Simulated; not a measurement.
# BaYb2NiO5, PBE: a self-consistent calculation at fixed positions

Program: an electronic-structure code (development build), plane waves with its own PAW datasets. The cell is a slab in vacuum. It was generated, and needn't be a real material.

## Input

Lengths are in Å, energies in eV and positions fractional. Keys for the starting density, mixing and convergence are left out.

```yaml
crystal:
  lattice:
    - [5.847258, 0.0, 0.0]
    - [0.040977, 3.708678, 0.0]
    - [0.0, 0.0, 20.91545238]
  atoms:
    - { symbol: Ba, position: [0.545954, 0.580738, 0.4063981] }
    - { symbol: Yb, position: [0.619286, 0.077282, 0.55431096], spin: 1.0 }
    - { symbol: Yb, position: [0.087051, 0.570296, 0.51978102], spin: 1.0 }
    - { symbol: Ni, position: [0.082627, 0.095741, 0.41774492], spin: 2.0 }
    - { symbol: O, position: [0.804438, 0.630858, 0.58113053] }
    - { symbol: O, position: [0.349065, 0.546511, 0.59360191] }
    - { symbol: O, position: [0.864337, 0.065244, 0.49048354] }
    - { symbol: O, position: [0.33838, 0.025387, 0.4852067] }
    - { symbol: O, position: [0.087654, 0.543029, 0.40858204] }
kpoints:
  mp_grid: { grid: [3, 5, 1], shift: [0.0, 0.0, 0.0] }
magnetization:
  spin_polarized: true
scf:
  occupations: { method: fermi_dirac }
hamiltonian:
  pseudopotentials: { kind: paw }
  xc: pbe
efield:
  axis: 3
  dipole_correction: true
basis:
  ecutwfc: 420
```

## Result

- Free energy: -42220.3264 eV per cell, -4691.1474 eV per atom (its zero depends on the PAW datasets)
- Energy extrapolated to zero smearing: -42220.1389 eV per cell
- Valence electrons: 106
- k-points at the start of the run: 8
- Spin: collinear
- Total spin moment of the cell: about 3.9 μB

Electrons near each atom are the smooth valence density's integral over a sphere (radii in Å: Ba 1.40, Yb 1.40, Ni 1.38, O 0.95). The spheres may overlap, only waves up to 11 Å⁻¹ are summed, and the values aren't ionic charges. The spin moments are the program's own, from other spheres that don't overlap.

| Atom | Electrons | Spin moment, μB |
|---|---|---|
| Ba 1 | 7.39 | -0.01 |
| Yb 2 | 22.44 | 0.77 |
| Yb 3 | 22.30 | 0.72 |
| Ni 4 | 18.47 | 0.98 |
| O 5 | 5.67 | 0.24 |
| O 6 | 5.47 | 0.56 |
| O 7 | 5.77 | 0.15 |
| O 8 | 5.67 | 0.13 |
| O 9 | 5.75 | 0.18 |

Long-wave Fourier components of the smooth valence density, as its integral over the cell times exp(-iG·r), in electrons:

| h k l | d, Å | Re | Im |
|---|---|---|---|
| 0 0 1 | 20.916 | -96.7 | -1.13 |
| 0 0 2 | 10.458 | 72.0 | -0.25 |
| 0 0 3 | 6.972 | -40.0 | 5.08 |
| 1 0 0 | 5.847 | 14.4 | -5.66 |
| 1 0 1 | 5.631 | -22.1 | -4.80 |
| 1 0 -1 | 5.631 | -5.63 | 14.8 |
| 0 0 4 | 5.229 | 10.3 | -12.3 |
| 1 0 2 | 5.103 | 27.0 | 13.6 |
| 1 0 -2 | 5.103 | -2.33 | -20.5 |
| 1 0 3 | 4.480 | -27.9 | -18.0 |
| 1 0 -3 | 4.480 | 7.89 | 21.6 |
| 0 0 5 | 4.183 | 10.2 | 19.6 |
| 1 0 4 | 3.898 | 24.9 | 16.2 |
| 1 0 -4 | 3.898 | -9.85 | -18.4 |

This state isn't known to be the ground state.
